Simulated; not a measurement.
# Ba2O6Mn2, PBE: a self-consistent calculation at fixed positions

Program: an electronic-structure code (development build), plane waves with its own PAW datasets. The cell is strained, with displaced atoms. It was generated, and needn't be a real material.

## Input

Lengths are in Å, energies in eV and positions fractional. Keys for the starting density, mixing and convergence are left out.

```yaml
crystal:
  lattice:
    - [5.894757, 0.121546, -0.147978]
    - [-2.842117, 4.698686, 0.137874]
    - [-0.1249, 0.062263, 4.822653]
  atoms:
    - { symbol: Ba, position: [0.347363, 0.664394, 0.785096] }
    - { symbol: Ba, position: [0.675982, 0.334313, 0.216322] }
    - { symbol: O, position: [0.165802, 0.313384, 0.338719] }
    - { symbol: O, position: [0.843885, 0.178836, 0.732474] }
    - { symbol: O, position: [0.703824, 0.882415, 0.252256] }
    - { symbol: O, position: [0.881745, 0.671664, 0.746147] }
    - { symbol: O, position: [0.12059, 0.835355, 0.220519] }
    - { symbol: O, position: [0.34558, 0.160725, 0.785442] }
    - { symbol: Mn, position: [0.041863, 0.002504, 0.000178] }
    - { symbol: Mn, position: [0.960341, 0.973154, 0.512445] }
kpoints:
  mp_grid: { grid: [4, 4, 4], shift: [0.5, 0.5, 0.0] }
magnetization:
  spin_polarized: false
scf:
  occupations: { method: fermi_dirac, width: 0.0552 }
  lower_state_search: "off"
hamiltonian:
  pseudopotentials: { kind: paw }
  xc: pbe
basis:
  ecutwfc: 420
```

## Result

- Free energy: -23105.0794 eV per cell, -2310.5079 eV per atom (its zero depends on the PAW datasets)
- Energy extrapolated to zero smearing: -23105.0407 eV per cell
- Valence electrons: 86
- k-points at the start of the run: 32
- Spin: not polarised

Electrons near each atom are the smooth valence density's integral over a sphere (radii in Å: Ba 1.40, O 0.95, Mn 1.40). The spheres may overlap, only waves up to 11 Å⁻¹ are summed, and the values aren't ionic charges.

| Atom | Electrons |
|---|---|
| Ba 1 | 7.39 |
| Ba 2 | 7.41 |
| O 3 | 5.60 |
| O 4 | 5.57 |
| O 5 | 5.66 |
| O 6 | 5.65 |
| O 7 | 5.84 |
| O 8 | 5.61 |
| Mn 9 | 16.27 |
| Mn 10 | 16.06 |

Long-wave Fourier components of the smooth valence density, as its integral over the cell times exp(-iG·r), in electrons:

| h k l | d, Å | Re | Im |
|---|---|---|---|
| 1 0 0 | 5.105 | 27.3 | 0.87 |
| 1 -1 0 | 4.909 | 24.1 | -3.21 |
| 0 0 1 | 4.817 | 1.26 | 1.82 |
| 0 1 0 | 4.755 | 25.9 | 0.35 |
| 1 0 -1 | 3.557 | -4.38 | -5.24 |
| 1 -1 -1 | 3.542 | -2.55 | -6.44 |
| 1 0 1 | 3.452 | -1.09 | -5.70 |
| 0 1 1 | 3.432 | 1.34 | -0.63 |
| 1 -1 1 | 3.343 | -1.49 | -9.23 |
| 0 1 -1 | 3.337 | 0.67 | 1.75 |
| 2 -1 0 | 2.942 | 16.3 | -6.28 |
| 1 1 0 | 2.843 | 16.8 | 4.75 |
| 1 -2 0 | 2.741 | 16.5 | -2.28 |
| 2 -1 -1 | 2.571 | -1.95 | -7.69 |

This state isn't known to be the ground state.
